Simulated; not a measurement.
# EuGeS4Li2, a composed functional: a self-consistent calculation at fixed positions

Program: an electronic-structure code (development build), plane waves with its own PAW datasets. The cell is disordered. It was generated, and needn't be a real material.

## Input

Lengths are in Å, energies in eV and positions fractional. Keys for the starting density, mixing and convergence are left out.

```yaml
crystal:
  lattice:
    - [5.630683, -0.7755, -0.051162]
    - [-0.152521, 5.894474, 1.16523]
    - [-0.2777, 0.207697, 5.694011]
  atoms:
    - { symbol: Eu, position: [0.994342, 0.335387, 0.292827] }
    - { symbol: Ge, position: [0.111188, 0.62149, 0.730398] }
    - { symbol: S, position: [0.037105, 0.020138, 0.827563] }
    - { symbol: S, position: [0.192097, 0.872428, 0.261193] }
    - { symbol: S, position: [0.498229, 0.462426, 0.044034] }
    - { symbol: S, position: [0.663428, 0.280005, 0.739855] }
    - { symbol: Li, position: [0.643621, 0.89806, 0.108218] }
    - { symbol: Li, position: [0.648911, 0.765968, 0.628175] }
kpoints:
  mp_grid: { grid: [3, 3, 3], shift: [0.0, 0.0, 0.0] }
magnetization:
  spin_polarized: false
scf:
  occupations: { method: fermi_dirac }
  lower_state_search: "off"
hamiltonian:
  pseudopotentials: { kind: paw }
  xc:
    exchange: { pbe: { weight: 1.0, kappa: 0.565, mu: 0.1726 } }
    correlation: { pbe: { weight: 1.0, beta: 0.0383 } }
basis:
  ecutwfc: 420
```

## Result

- Free energy: -16986.6775 eV per cell, -2123.3347 eV per atom (its zero depends on the PAW datasets)
- Energy extrapolated to zero smearing: -16986.1979 eV per cell
- Valence electrons: 61
- k-points at the start of the run: 14
- Spin: not polarised

Electrons near each atom are the smooth valence density's integral over a sphere (radii in Å: Eu 1.40, Ge 1.40, S 1.32, Li 1.40). The spheres may overlap, only waves up to 11 Å⁻¹ are summed, and the values aren't ionic charges.

| Atom | Electrons |
|---|---|
| Eu 1 | 14.61 |
| Ge 2 | 12.51 |
| S 3 | 5.11 |
| S 4 | 5.11 |
| S 5 | 5.13 |
| S 6 | 5.07 |
| Li 7 | 2.47 |
| Li 8 | 2.43 |

Long-wave Fourier components of the smooth valence density, as its integral over the cell times exp(-iG·r), in electrons:

| h k l | d, Å | Re | Im |
|---|---|---|---|
| 0 1 0 | 5.782 | -11.4 | -2.69 |
| 1 0 0 | 5.608 | 19.4 | -5.21 |
| 0 0 1 | 5.549 | 1.26 | 1.99 |
| 0 1 1 | 4.544 | -9.96 | -1.41 |
| 1 -1 0 | 4.368 | -13.2 | 5.40 |
| 1 0 -1 | 3.997 | -7.37 | 2.64 |
| 1 0 1 | 3.894 | -4.98 | -1.43 |
| 1 -1 -1 | 3.800 | -2.15 | 0.22 |
| 1 1 0 | 3.753 | 3.08 | -0.43 |
| 0 1 -1 | 3.619 | 12.9 | 2.35 |
| 1 1 1 | 3.311 | -14.1 | 7.94 |
| 1 -1 1 | 3.154 | 14.2 | -4.46 |
| 1 1 -1 | 2.939 | 21.3 | -2.33 |
| 0 2 0 | 2.891 | -3.06 | 4.59 |

This state isn't known to be the ground state.
